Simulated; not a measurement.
# Pr2As2, r2SCAN: a self-consistent calculation at fixed positions

Program: an electronic-structure code (development build), plane waves with its own PAW datasets. The cell is a known structure type with other elements put in, at an estimated volume. It was generated, and needn't be a real material.

## Input

Lengths are in Å, energies in eV and positions fractional. Keys for the starting density, mixing and convergence are left out.

```yaml
crystal:
  lattice:
    - [0.0, 2.97425, 2.97425]
    - [5.9485, 0.0, 5.9485]
    - [2.97425, 2.97425, 0.0]
  atoms:
    - { symbol: Pr, position: [0.0, 0.0, 0.0], spin: 2.0 }
    - { symbol: Pr, position: [0.0, 0.5, 0.0], spin: -2.0 }
    - { symbol: As, position: [0.5, 0.25, 0.5] }
    - { symbol: As, position: [0.5, 0.75, 0.5] }
kpoints:
  mp_grid: { grid: [5, 3, 5], shift: [0.0, 0.5, 0.0] }
magnetization:
  spin_polarized: true
scf:
  occupations: { method: fermi_dirac }
hamiltonian:
  pseudopotentials: { kind: paw }
  xc: r2scan
basis:
  ecutwfc: 500
```

## Result

- Free energy: -23633.5184 eV per cell, -5908.3796 eV per atom (its zero depends on the PAW datasets)
- Energy extrapolated to zero smearing: -23633.4976 eV per cell
- Valence electrons: 56
- k-points at the start of the run: 38 (the crystal's symmetry wasn't imposed)
- Spin: collinear
- Total spin moment of the cell: about 0.0 μB

Electrons near each atom are the smooth valence density's integral over a sphere (radii in Å: Pr 1.40, As 1.40). The spheres may overlap, only waves up to 11 Å⁻¹ are summed, and the values aren't ionic charges. The spin moments are the program's own, from other spheres that don't overlap.

| Atom | Electrons | Spin moment, μB |
|---|---|---|
| Pr 1 | 10.40 | 2.03 |
| Pr 2 | 10.40 | -2.03 |
| As 3 | 14.33 | 0.00 |
| As 4 | 14.33 | 0.00 |

Long-wave Fourier components of the smooth valence density, as its integral over the cell times exp(-iG·r), in electrons:

| h k l | d, Å | Re | Im |
|---|---|---|---|
| 0 2 0 | 3.434 | -8.82 | 0.00 |
| 1 0 0 | 3.434 | -8.81 | 0.00 |
| 0 0 1 | 3.434 | -8.81 | 0.00 |
| 1 2 1 | 3.434 | -8.82 | 0.00 |
| 0 2 1 | 2.974 | 31.2 | 0.00 |
| 1 0 1 | 2.974 | 31.2 | 0.00 |
| 1 2 0 | 2.974 | 31.2 | 0.00 |
| 0 2 -1 | 2.103 | 20.6 | 0.00 |
| 1 0 -1 | 2.103 | 20.6 | 0.00 |
| 1 -2 0 | 2.103 | 20.6 | 0.00 |
| 1 4 1 | 2.103 | 20.6 | 0.00 |
| 2 2 1 | 2.103 | 20.6 | 0.00 |
| 1 2 2 | 2.103 | 20.6 | 0.00 |
| 1 1 -1 | 2.011 | -0.03 | 0.00 |

This state isn't known to be the ground state. An open f shell has many self-consistent states, and a run often ends in a higher one.
